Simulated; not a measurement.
# F6IrRb2, a composed functional: a self-consistent calculation at fixed positions

Program: an electronic-structure code (development build), plane waves with its own PAW datasets. The cell is a known structure type with other elements put in, at an estimated volume. It was generated, and needn't be a real material.

## Input

Lengths are in Å, energies in eV and positions fractional. Keys for the starting density, mixing and convergence are left out.

```yaml
crystal:
  lattice:
    - [0.0, 4.20382668, 4.20382668]
    - [4.20382668, 0.0, 4.20382668]
    - [4.20382668, 4.20382668, 0.0]
  atoms:
    - { symbol: F, position: [0.798, 0.202, 0.202] }
    - { symbol: F, position: [0.202, 0.798, 0.202] }
    - { symbol: F, position: [0.202, 0.798, 0.798] }
    - { symbol: F, position: [0.798, 0.202, 0.798] }
    - { symbol: F, position: [0.202, 0.202, 0.798] }
    - { symbol: F, position: [0.798, 0.798, 0.202] }
    - { symbol: Ir, position: [0.0, 0.0, 0.0] }
    - { symbol: Rb, position: [0.25, 0.25, 0.25] }
    - { symbol: Rb, position: [0.75, 0.75, 0.75] }
kpoints:
  mp_grid: { grid: [4, 4, 4], shift: [0.0, 0.0, 0.0] }
magnetization:
  spin_polarized: false
scf:
  occupations: { method: gaussian, width: 0.0881 }
  lower_state_search: "off"
hamiltonian:
  pseudopotentials: { kind: paw }
  xc: { exchange: { pbe: 0.67, slater: 0.33 }, correlation: pbe }
basis:
  ecutwfc: 420
```

## Result

- Free energy: -23057.5448 eV per cell, -2561.9494 eV per atom (its zero depends on the PAW datasets)
- Energy extrapolated to zero smearing: -23057.5120 eV per cell
- Valence electrons: 77
- k-points at the start of the run: 8
- Spin: not polarised

Electrons near each atom are the smooth valence density's integral over a sphere (radii in Å: F 0.96, Ir 1.40, Rb 1.40). The spheres may overlap, only waves up to 11 Å⁻¹ are summed, and the values aren't ionic charges.

| Atom | Electrons |
|---|---|
| F 1 | 6.95 |
| F 2 | 6.95 |
| F 3 | 6.95 |
| F 4 | 6.95 |
| F 5 | 6.95 |
| F 6 | 6.95 |
| Ir 7 | 20.51 |
| Rb 8 | 7.45 |
| Rb 9 | 7.45 |

Long-wave Fourier components of the smooth valence density, as the integral over the cell of the density times exp(-iG·r), in electrons:

| h k l | d, Å | Re | Im |
|---|---|---|---|
| 0 1 0 | 4.854 | 24.7 | 0.00 |
| 1 0 0 | 4.854 | 24.7 | 0.00 |
| 1 1 1 | 4.854 | 24.7 | 0.00 |
| 0 0 1 | 4.854 | 24.7 | 0.00 |
| 0 1 1 | 4.204 | 15.5 | 0.00 |
| 1 0 1 | 4.204 | 15.5 | 0.00 |
| 1 1 0 | 4.204 | 15.5 | 0.00 |
| 1 2 1 | 2.973 | 10.9 | 0.00 |
| 1 -1 0 | 2.973 | 10.9 | 0.00 |
| 2 1 1 | 2.973 | 10.9 | 0.00 |
| 0 1 -1 | 2.973 | 10.9 | 0.00 |
| 1 0 -1 | 2.973 | 10.9 | 0.00 |
| 1 1 2 | 2.973 | 10.9 | 0.00 |
| 0 1 2 | 2.535 | 6.33 | 0.00 |

This state isn't known to be the ground state.
